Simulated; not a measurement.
# Si4Mn, PBE: a self-consistent calculation at fixed positions

Program: an electronic-structure code (development build), plane waves with its own PAW datasets. The cell is a crystal's, with a point defect. It was generated, and needn't be a real material.

## Input

Lengths are in Å, energies in eV and positions fractional. Keys for the starting density, mixing and convergence are left out.

```yaml
crystal:
  lattice:
    - [1.447686, 3.361961, 3.09995]
    - [1.398427, -3.321812, 3.079517]
    - [2.022631, 0.005179, -3.119645]
  atoms:
    - { symbol: Si, position: [0.563831, 0.864357, 0.249188] }
    - { symbol: Si, position: [0.151491, 0.426526, 0.797847] }
    - { symbol: Mn, position: [0.443505, 0.127132, 0.798494] }
    - { symbol: Si, position: [0.869465, 0.52664, 0.211286] }
    - { symbol: Si, position: [0.96406, 0.99679, 0.953946] }
kpoints:
  mp_grid: { grid: [4, 4, 6], shift: [0.0, 0.0, 0.5] }
magnetization:
  spin_polarized: false
scf:
  occupations: { method: fermi_dirac }
  lower_state_search: "off"
hamiltonian:
  pseudopotentials: { kind: paw }
  xc: pbe
basis:
  ecutwfc: 420
```

## Result

- Free energy: -6439.0145 eV per cell, -1287.8029 eV per atom (its zero depends on the PAW datasets)
- Energy extrapolated to zero smearing: -6438.9585 eV per cell
- Valence electrons: 31
- k-points at the start of the run: 48
- Spin: not polarised

Electrons near each atom are the smooth valence density's integral over a sphere (radii in Å: Si 1.40, Mn 1.40). The spheres may overlap, only waves up to 11 Å⁻¹ are summed, and the values aren't ionic charges.

| Atom | Electrons |
|---|---|
| Si 1 | 3.95 |
| Si 2 | 4.19 |
| Mn 3 | 15.31 |
| Si 4 | 3.97 |
| Si 5 | 3.53 |

Long-wave Fourier components of the smooth valence density, as its integral over the cell times exp(-iG·r), in electrons:

| h k l | d, Å | Re | Im |
|---|---|---|---|
| 1 0 0 | 4.393 | -8.94 | -3.19 |
| 0 1 0 | 4.325 | 8.15 | -7.88 |
| 1 -1 0 | 3.342 | -4.60 | -8.34 |
| 0 1 -1 | 3.252 | -6.46 | -9.45 |
| 1 0 -1 | 3.245 | -7.51 | 7.46 |
| 0 0 1 | 3.142 | 5.02 | 9.36 |
| 1 1 -1 | 3.102 | 3.86 | 9.52 |
| 1 1 0 | 2.875 | -10.9 | 4.07 |
| 1 -1 1 | 2.301 | 6.31 | -5.22 |
| 2 0 -1 | 2.281 | 7.03 | -4.17 |
| 1 -1 -1 | 2.277 | -7.95 | 0.75 |
| 0 2 -1 | 2.266 | -7.74 | -2.31 |
| 2 0 0 | 2.196 | 6.41 | 5.26 |
| 1 0 1 | 2.176 | 1.10 | -7.88 |

This state isn't known to be the ground state.
